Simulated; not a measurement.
# I2O4Sr2Bi2, r2SCAN: a self-consistent calculation at fixed positions

Program: an electronic-structure code (development build), plane waves with its own PAW datasets. The cell is strained, with displaced atoms. It was generated, and needn't be a real material.

## Input

Lengths are in Å, energies in eV and positions fractional. Keys for the starting density, mixing and convergence are left out.

```yaml
crystal:
  lattice:
    - [5.743826, -0.089065, 0.060931]
    - [2.97455, -6.886595, -0.113219]
    - [-0.05952, -0.121796, -5.624992]
  atoms:
    - { symbol: I, position: [0.737267, 0.479774, 0.791311] }
    - { symbol: I, position: [0.233203, 0.480043, 0.218974] }
    - { symbol: O, position: [0.285391, 0.996164, 0.999483] }
    - { symbol: O, position: [0.730905, 0.01621, 0.480683] }
    - { symbol: O, position: [0.77083, 0.001266, 0.993747] }
    - { symbol: O, position: [0.2262, 0.016232, 0.525954] }
    - { symbol: Sr, position: [0.461719, 0.139219, 0.770135] }
    - { symbol: Sr, position: [0.600799, 0.829958, 0.202611] }
    - { symbol: Bi, position: [0.042503, 0.865823, 0.743391] }
    - { symbol: Bi, position: [0.946101, 0.137056, 0.281278] }
kpoints:
  mp_grid: { grid: [4, 3, 3], shift: [0.5, 0.0, 0.0] }
magnetization:
  spin_polarized: false
scf:
  occupations: { method: fermi_dirac }
  lower_state_search: "off"
hamiltonian:
  pseudopotentials: { kind: paw }
  xc: r2scan
basis:
  ecutwfc: 500
```

## Result

- Free energy: -49268.2764 eV per cell, -4926.8276 eV per atom (its zero depends on the PAW datasets)
- Energy extrapolated to zero smearing: -49268.2764 eV per cell
- Valence electrons: 108
- k-points at the start of the run: 18
- Spin: not polarised

Electrons near each atom are the smooth valence density's integral over a sphere (radii in Å: I 1.40, O 0.95, Sr 1.40, Bi 1.40). The spheres may overlap, only waves up to 11 Å⁻¹ are summed, and the values aren't ionic charges.

| Atom | Electrons |
|---|---|
| I 1 | 15.16 |
| I 2 | 15.15 |
| O 3 | 5.78 |
| O 4 | 5.79 |
| O 5 | 5.86 |
| O 6 | 5.79 |
| Sr 7 | 8.57 |
| Sr 8 | 8.42 |
| Bi 9 | 12.84 |
| Bi 10 | 12.91 |

Long-wave Fourier components of the smooth valence density, as its integral over the cell times exp(-iG·r), in electrons:

| h k l | d, Å | Re | Im |
|---|---|---|---|
| 0 1 0 | 6.835 | 18.9 | -4.23 |
| 0 0 1 | 5.620 | 7.08 | 0.78 |
| 1 1 0 | 5.353 | 6.64 | 1.77 |
| 1 0 0 | 5.235 | 8.96 | 3.46 |
| 0 1 1 | 4.436 | -11.0 | 4.81 |
| 0 1 -1 | 4.252 | -0.56 | 0.61 |
| 1 0 -1 | 3.903 | 6.88 | 3.96 |
| 1 1 -1 | 3.883 | -13.0 | -5.96 |
| 1 1 1 | 3.869 | 3.95 | 5.15 |
| 1 0 1 | 3.762 | -16.4 | -1.69 |
| 1 2 0 | 3.624 | 2.43 | 0.14 |
| 1 -1 0 | 3.516 | 4.57 | 0.93 |
| 0 2 0 | 3.417 | 34.9 | 3.02 |
| 1 2 1 | 3.075 | -44.0 | -6.13 |

This state isn't known to be the ground state.
